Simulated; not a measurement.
# Ir9Ce3, r2SCAN +U: a self-consistent calculation at fixed positions

Program: an electronic-structure code (development build), plane waves with its own PAW datasets. The cell is strained, with displaced atoms. It was generated, and needn't be a real material.

## Input

Lengths are in Å, energies in eV and positions fractional. Keys for the starting density, mixing and convergence are left out.

```yaml
crystal:
  lattice:
    - [2.569041, 4.601694, -0.012175]
    - [-2.697987, 4.676141, 0.001138]
    - [0.020986, -3.10314, 8.741775]
  atoms:
    - { symbol: Ir, position: [0.569979, 0.089791, 0.255488] }
    - { symbol: Ir, position: [0.582447, 0.589966, 0.24383] }
    - { symbol: Ir, position: [0.080039, 0.574341, 0.242442] }
    - { symbol: Ir, position: [0.425484, 0.91686, 0.75554] }
    - { symbol: Ir, position: [0.932993, 0.415739, 0.755036] }
    - { symbol: Ir, position: [0.409637, 0.43377, 0.748363] }
    - { symbol: Ir, position: [0.33426, 0.328668, 0.999262] }
    - { symbol: Ir, position: [0.666726, 0.67415, 0.000505] }
    - { symbol: Ce, position: [0.131387, 0.150051, 0.414401] }
    - { symbol: Ce, position: [0.848207, 0.874963, 0.587019] }
    - { symbol: Ce, position: [0.997146, 0.002943, 0.999208] }
    - { symbol: Ir, position: [0.53588, 0.490973, 0.506773] }
kpoints:
  mp_grid: { grid: [4, 4, 2], shift: [0.5, 0.0, 0.0] }
magnetization:
  spin_polarized: false
scf:
  occupations: { method: fermi_dirac, width: 0.1237 }
hamiltonian:
  pseudopotentials: { kind: paw }
  xc: r2scan
  hubbard:
    projectors: all-electron-ortho-atomic
    sites:
      - { species: Ce, l: f, u_eff: 2.74 }
      - { species: Ir, l: d, u_eff: 1.95 }
basis:
  ecutwfc: 500
```

## Result

- Free energy: -127297.5695 eV per cell, -10608.1308 eV per atom (its zero depends on the PAW datasets)
- Energy extrapolated to zero smearing: -127297.2558 eV per cell
- Valence electrons: 189
- k-points at the start of the run: 16
- Spin: not polarised

Electrons near each atom are the smooth valence density's integral over a sphere (radii in Å: Ir 1.40, Ce 1.40). The spheres may overlap, only waves up to 11 Å⁻¹ are summed, and the values aren't ionic charges.

| Atom | Electrons |
|---|---|
| Ir 1 | 16.26 |
| Ir 2 | 16.25 |
| Ir 3 | 16.27 |
| Ir 4 | 16.28 |
| Ir 5 | 16.34 |
| Ir 6 | 16.25 |
| Ir 7 | 16.22 |
| Ir 8 | 16.22 |
| Ce 9 | 9.36 |
| Ce 10 | 9.36 |
| Ce 11 | 9.25 |
| Ir 12 | 16.23 |

Eigenvalues of the Hubbard occupation matrices (for one spin):

- Ir 1 5d: 0.74 0.75 0.79 0.84 0.86
- Ir 2 5d: 0.74 0.75 0.79 0.84 0.87
- Ir 3 5d: 0.74 0.75 0.79 0.84 0.87
- Ir 4 5d: 0.74 0.76 0.79 0.84 0.87
- Ir 5 5d: 0.73 0.75 0.79 0.84 0.86
- Ir 6 5d: 0.74 0.76 0.79 0.83 0.87
- Ir 7 5d: 0.73 0.74 0.81 0.85 0.86
- Ir 8 5d: 0.73 0.74 0.81 0.85 0.86
- Ce 9 4f: 0.03 0.04 0.05 0.05 0.07 0.09 0.12
- Ce 10 4f: 0.03 0.04 0.05 0.06 0.07 0.09 0.09
- Ce 11 4f: 0.02 0.02 0.03 0.03 0.08 0.08 0.20
- Ir 12 5d: 0.72 0.74 0.81 0.86 0.87

Long-wave Fourier components of the smooth valence density, as its integral over the cell times exp(-iG·r), in electrons:

| h k l | d, Å | Re | Im |
|---|---|---|---|
| 0 0 1 | 8.738 | 10.1 | 0.85 |
| 1 1 -1 | 4.569 | -31.6 | -0.22 |
| 0 1 0 | 4.567 | -32.6 | -1.03 |
| 1 0 0 | 4.455 | -32.3 | 1.89 |
| 0 0 2 | 4.369 | -24.9 | -0.94 |
| 1 1 0 | 4.369 | -12.2 | -2.43 |
| 0 1 -1 | 4.365 | -6.85 | 2.56 |
| 1 0 -1 | 4.285 | -7.83 | -3.55 |
| 0 1 1 | 3.790 | 4.62 | 1.75 |
| 1 1 -2 | 3.790 | 7.32 | 0.82 |
| 1 0 1 | 3.714 | 6.93 | -3.00 |
| 1 1 1 | 3.469 | -3.85 | 2.31 |
| 0 1 -2 | 3.467 | -1.44 | -4.47 |
| 1 0 -2 | 3.435 | -1.67 | 3.72 |

This state isn't known to be the ground state.
